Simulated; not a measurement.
# Sn2S2Ni3, PBE +U: a self-consistent calculation at fixed positions

Program: an electronic-structure code (development build), plane waves with its own PAW datasets. The cell is strained, with displaced atoms. It was generated, and needn't be a real material.

## Input

Lengths are in Å, energies in eV and positions fractional. Keys for the starting density, mixing and convergence are left out.

```yaml
crystal:
  lattice:
    - [5.422223, 0.04114, -0.059202]
    - [2.691063, 4.718934, -0.086551]
    - [2.618235, 1.510356, 4.371069]
  atoms:
    - { symbol: Sn, position: [0.494571, 0.50182, 0.499226] }
    - { symbol: S, position: [0.205586, 0.229661, 0.214107] }
    - { symbol: S, position: [0.791727, 0.767604, 0.796278] }
    - { symbol: Sn, position: [0.002727, 0.998569, 0.003007] }
    - { symbol: Ni, position: [0.001629, 0.499567, 0.500401], spin: 2, spin_axis: [-0.86768, 0.48789, 0.09533] }
    - { symbol: Ni, position: [0.504793, 0.002021, 0.487335], spin: 2, spin_axis: [-0.13466, 0.98335, 0.12203] }
    - { symbol: Ni, position: [0.487489, 0.498961, 0.004744], spin: 2, spin_axis: [-0.86968, -0.26125, 0.41882] }
kpoints:
  mp_grid: { grid: [4, 4, 4], shift: [0.5, 0.0, 0.0] }
magnetization:
  noncollinear: true
  spin_orbit: false
scf:
  occupations: { method: fermi_dirac }
hamiltonian:
  pseudopotentials: { kind: paw }
  xc: pbe
  hubbard:
    projectors: all-electron-ortho-atomic
    sites: [{ species: Ni, l: d, u_eff: 1.99 }]
basis:
  ecutwfc: 420
```

## Result

- Free energy: -31371.5576 eV per cell, -4481.6511 eV per atom (its zero depends on the PAW datasets)
- Energy extrapolated to zero smearing: -31371.5142 eV per cell
- Valence electrons: 94
- k-points at the start of the run: 64
- Spin: spinor wavefunctions, with every site's spin moment under 0.01 μB

Electrons near each atom are the smooth valence density's integral over a sphere (radii in Å: Sn 1.40, S 1.32, Ni 1.38). The spheres may overlap, only waves up to 11 Å⁻¹ are summed, and the values aren't ionic charges.

| Atom | Electrons |
|---|---|
| Sn 1 | 12.22 |
| S 2 | 5.58 |
| S 3 | 5.47 |
| Sn 4 | 12.23 |
| Ni 5 | 18.15 |
| Ni 6 | 17.97 |
| Ni 7 | 18.03 |

Eigenvalues of the Hubbard occupation matrices (spin and orbital together):

- Ni 5 3d: 0.74 0.74 0.90 0.90 0.93 0.93 0.95 0.95 0.96 0.96
- Ni 6 3d: 0.75 0.75 0.89 0.89 0.93 0.93 0.95 0.95 0.96 0.96
- Ni 7 3d: 0.75 0.75 0.89 0.89 0.93 0.93 0.95 0.95 0.96 0.96

Long-wave Fourier components of the smooth valence density, as its integral over the cell times exp(-iG·r), in electrons:

| h k l | d, Å | Re | Im |
|---|---|---|---|
| 0 1 0 | 4.468 | -14.7 | -0.12 |
| 1 0 0 | 4.437 | -13.5 | -1.44 |
| 0 0 1 | 4.417 | -13.5 | -1.99 |
| 1 1 1 | 4.373 | 42.0 | 0.79 |
| 1 1 0 | 3.910 | -2.33 | 2.09 |
| 1 0 1 | 3.807 | -1.85 | 0.38 |
| 0 1 1 | 3.780 | -2.28 | -0.65 |
| 0 1 -1 | 2.745 | 6.28 | 1.07 |
| 1 0 -1 | 2.721 | 6.09 | -2.33 |
| 1 2 1 | 2.714 | 4.90 | -0.43 |
| 2 1 1 | 2.710 | 4.49 | -2.00 |
| 1 -1 0 | 2.708 | 5.94 | 1.48 |
| 1 1 2 | 2.657 | 4.24 | -1.24 |
| 1 2 0 | 2.356 | -13.3 | -0.59 |

This state isn't known to be the ground state.
